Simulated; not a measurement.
# Sr2SbMnO6N, a composed functional: a self-consistent calculation at fixed positions

Program: an electronic-structure code (development build), plane waves with its own PAW datasets. The cell is a crystal's, with a point defect. It was generated, and needn't be a real material.

## Input

Lengths are in Å, energies in eV and positions fractional. Keys for the starting density, mixing and convergence are left out.

```yaml
crystal:
  lattice:
    - [-0.017256, 5.748554, 0.007084]
    - [5.637434, -0.017256, -0.02274]
    - [2.82663, 2.860496, -4.195012]
  atoms:
    - { symbol: Sr, position: [0.245795, 0.735268, 0.528421] }
    - { symbol: Sr, position: [0.76661, 0.294982, 0.470129] }
    - { symbol: Sb, position: [0.01927, 0.018203, 0.984706] }
    - { symbol: Mn, position: [0.534095, 0.494139, 0.008316] }
    - { symbol: O, position: [0.763305, 0.783466, 0.47633] }
    - { symbol: O, position: [0.218333, 0.242808, 0.550866] }
    - { symbol: O, position: [0.252088, 0.241974, 0.961187] }
    - { symbol: O, position: [0.243496, 0.794262, 0.972626] }
    - { symbol: O, position: [0.762716, 0.763743, 0.968337] }
    - { symbol: O, position: [0.769418, 0.25589, 0.974373] }
    - { symbol: "N", position: [0.556942, 0.567695, 0.671709] }
kpoints:
  mp_grid: { grid: [4, 4, 4], shift: [0.5, 0.0, 0.5] }
magnetization:
  spin_polarized: false
scf:
  occupations: { method: fermi_dirac, width: 0.034 }
  lower_state_search: "off"
hamiltonian:
  pseudopotentials: { kind: paw }
  xc: { exchange: { rpw86: 0.71, pbe: 0.29 }, correlation: pbesol }
total_charge: -2
basis:
  ecutwfc: 420
```

## Result

- Free energy: -21402.7552 eV per cell, -1945.7050 eV per atom (its zero depends on the PAW datasets)
- Energy extrapolated to zero smearing: -21402.7369 eV per cell
- Valence electrons: 93
- k-points at the start of the run: 32
- Spin: not polarised

Electrons near each atom are the smooth valence density's integral over a sphere (radii in Å: Sr 1.40, Sb 1.40, Mn 1.40, O 0.95, N 1.02). The spheres may overlap, only waves up to 11 Å⁻¹ are summed, and the values aren't ionic charges.

| Atom | Electrons |
|---|---|
| Sr 1 | 8.22 |
| Sr 2 | 8.20 |
| Sb 3 | 15.18 |
| Mn 4 | 15.78 |
| O 5 | 6.26 |
| O 6 | 5.87 |
| O 7 | 5.97 |
| O 8 | 5.86 |
| O 9 | 5.79 |
| O 10 | 5.82 |
| N 11 | 6.06 |

Long-wave Fourier components of the smooth valence density, as its integral over the cell times exp(-iG·r), in electrons:

| h k l | d, Å | Re | Im |
|---|---|---|---|
| 1 0 0 | 4.745 | -1.32 | 2.62 |
| 1 0 1 | 4.734 | 4.04 | -0.97 |
| 0 1 1 | 4.694 | 2.55 | -4.20 |
| 0 1 0 | 4.659 | -4.35 | -0.23 |
| 0 0 1 | 4.187 | 19.3 | 9.02 |
| 1 -1 0 | 4.037 | 24.7 | -3.51 |
| 1 1 1 | 4.013 | 21.6 | -1.77 |
| 1 -1 -1 | 2.917 | 17.7 | -9.20 |
| 1 1 2 | 2.903 | 16.2 | -5.42 |
| 1 -1 1 | 2.896 | 16.7 | -0.17 |
| 1 1 0 | 2.891 | 20.9 | -8.11 |
| 2 0 1 | 2.874 | 18.1 | -5.01 |
| 0 2 1 | 2.819 | 19.2 | -1.88 |
| 1 0 -1 | 2.513 | -3.61 | 1.63 |

This state isn't known to be the ground state.
